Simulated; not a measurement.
# Pd4As6I2, a composed functional: a self-consistent calculation at fixed positions

Program: an electronic-structure code (development build), plane waves with its own PAW datasets. The cell is a known structure type with other elements put in, then strained and with its atoms displaced. It was generated, and needn't be a real material.

## Input

Lengths are in Å, energies in eV and positions fractional. Keys for the starting density, mixing and convergence are left out.

```yaml
crystal:
  lattice:
    - [3.927208, 4.493872, 0.02804]
    - [3.932561, -4.4986, 0.009789]
    - [1.185825, -0.015216, -7.143543]
  atoms:
    - { symbol: Pd, position: [0.135762, 0.842808, 0.007142] }
    - { symbol: Pd, position: [0.836014, 0.160015, 0.484288] }
    - { symbol: Pd, position: [0.636801, 0.372687, 0.949927] }
    - { symbol: Pd, position: [0.363012, 0.69143, 0.417054] }
    - { symbol: As, position: [0.213486, 0.084265, 0.699144] }
    - { symbol: As, position: [0.101346, 0.177488, 0.159989] }
    - { symbol: As, position: [0.037801, 0.452806, 0.98257] }
    - { symbol: As, position: [0.433388, 0.027587, 0.472403] }
    - { symbol: As, position: [0.40775, 0.335084, 0.233508] }
    - { symbol: As, position: [0.345501, 0.432785, 0.733895] }
    - { symbol: I, position: [0.652899, 0.87682, 0.943355] }
    - { symbol: I, position: [0.876819, 0.620013, 0.4397] }
kpoints:
  mp_grid: { grid: [3, 3, 3], shift: [0.5, 0.5, 0.5] }
magnetization:
  spin_polarized: false
scf:
  occupations: { method: fermi_dirac }
  lower_state_search: "off"
hamiltonian:
  pseudopotentials: { kind: paw }
  xc: { exchange: r2scan, correlation: pbesol }
total_charge: 1
basis:
  ecutwfc: 500
```

## Result

- Free energy: -72280.9752 eV per cell, -6023.4146 eV per atom (its zero depends on the PAW datasets)
- Energy extrapolated to zero smearing: -72280.8910 eV per cell
- Valence electrons: 195
- k-points at the start of the run: 14
- Spin: not polarised

Electrons near each atom are the smooth valence density's integral over a sphere (radii in Å: Pd 1.40, As 1.40, I 1.40). The spheres may overlap, only waves up to 11 Å⁻¹ are summed, and the values aren't ionic charges.

| Atom | Electrons |
|---|---|
| Pd 1 | 17.35 |
| Pd 2 | 17.14 |
| Pd 3 | 17.38 |
| Pd 4 | 17.49 |
| As 5 | 14.63 |
| As 6 | 14.85 |
| As 7 | 14.65 |
| As 8 | 15.00 |
| As 9 | 14.57 |
| As 10 | 14.31 |
| I 11 | 14.98 |
| I 12 | 15.00 |

Long-wave Fourier components of the smooth valence density, as its integral over the cell times exp(-iG·r), in electrons:

| h k l | d, Å | Re | Im |
|---|---|---|---|
| 0 0 1 | 7.149 | 4.80 | -5.24 |
| 0 1 0 | 5.876 | -0.89 | -18.1 |
| 1 0 0 | 5.873 | -4.15 | -23.7 |
| 0 1 1 | 4.841 | -10.2 | -0.72 |
| 1 0 1 | 4.825 | 12.1 | -4.28 |
| 1 -1 0 | 4.496 | 2.93 | -5.72 |
| 1 0 -1 | 4.297 | 12.7 | 4.90 |
| 0 1 -1 | 4.288 | -11.1 | -5.34 |
| 1 1 0 | 3.880 | 3.09 | -4.21 |
| 1 -1 -1 | 3.813 | 10.0 | -13.2 |
| 1 -1 1 | 3.799 | 13.7 | -6.39 |
| 1 1 1 | 3.663 | -1.03 | 4.32 |
| 0 0 2 | 3.575 | 46.1 | 20.8 |
| 0 1 2 | 3.236 | -15.4 | 12.6 |

This state isn't known to be the ground state.
